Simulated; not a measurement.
# PdAl2, r2SCAN: a self-consistent calculation at fixed positions

Program: an electronic-structure code (development build), plane waves with its own PAW datasets. The cell is a known structure type with other elements put in, at an estimated volume. It was generated, and needn't be a real material.

## Input

Lengths are in Å, energies in eV and positions fractional. Keys for the starting density, mixing and convergence are left out.

```yaml
crystal:
  lattice:
    - [0.0, 2.949873, 2.949873]
    - [2.949873, 0.0, 2.949873]
    - [2.949873, 2.949873, 0.0]
  atoms:
    - { symbol: Pd, position: [0.0, 0.0, 0.0] }
    - { symbol: Al, position: [0.25, 0.25, 0.25] }
    - { symbol: Al, position: [0.75, 0.75, 0.75] }
kpoints:
  mp_grid: { grid: [5, 5, 5], shift: [0.0, 0.0, 0.0] }
magnetization:
  spin_polarized: false
scf:
  occupations: { method: gaussian, width: 0.0487 }
  lower_state_search: "off"
hamiltonian:
  pseudopotentials: { kind: paw }
  xc: r2scan
basis:
  ecutwfc: 500
```

## Result

- Free energy: -8068.4230 eV per cell, -2689.4743 eV per atom (its zero depends on the PAW datasets)
- Energy extrapolated to zero smearing: -8068.4196 eV per cell
- Valence electrons: 24
- k-points at the start of the run: 10
- Spin: not polarised

Electrons near each atom are the smooth valence density's integral over a sphere (radii in Å: Pd 1.40, Al 1.40). The spheres may overlap, only waves up to 11 Å⁻¹ are summed, and the values aren't ionic charges.

| Atom | Electrons |
|---|---|
| Pd 1 | 17.71 |
| Al 2 | 2.18 |
| Al 3 | 2.18 |

Long-wave Fourier components of the smooth valence density, as its integral over the cell times exp(-iG·r), in electrons:

| h k l | d, Å | Re | Im |
|---|---|---|---|
| 0 0 1 | 3.406 | 12.8 | 0.00 |
| 0 1 0 | 3.406 | 12.8 | 0.00 |
| 1 0 0 | 3.406 | 12.8 | 0.00 |
| 1 1 1 | 3.406 | 12.8 | 0.00 |
| 0 1 1 | 2.950 | 10.6 | 0.00 |
| 1 0 1 | 2.950 | 10.6 | 0.00 |
| 1 1 0 | 2.950 | 10.6 | 0.00 |
| 0 1 -1 | 2.086 | 7.56 | 0.00 |
| 1 0 -1 | 2.086 | 7.56 | 0.00 |
| 1 1 2 | 2.086 | 7.56 | 0.00 |
| 1 2 1 | 2.086 | 7.56 | 0.00 |
| 1 -1 0 | 2.086 | 7.56 | 0.00 |
| 2 1 1 | 2.086 | 7.56 | 0.00 |
| 0 1 2 | 1.779 | 5.96 | 0.00 |

This state isn't known to be the ground state.
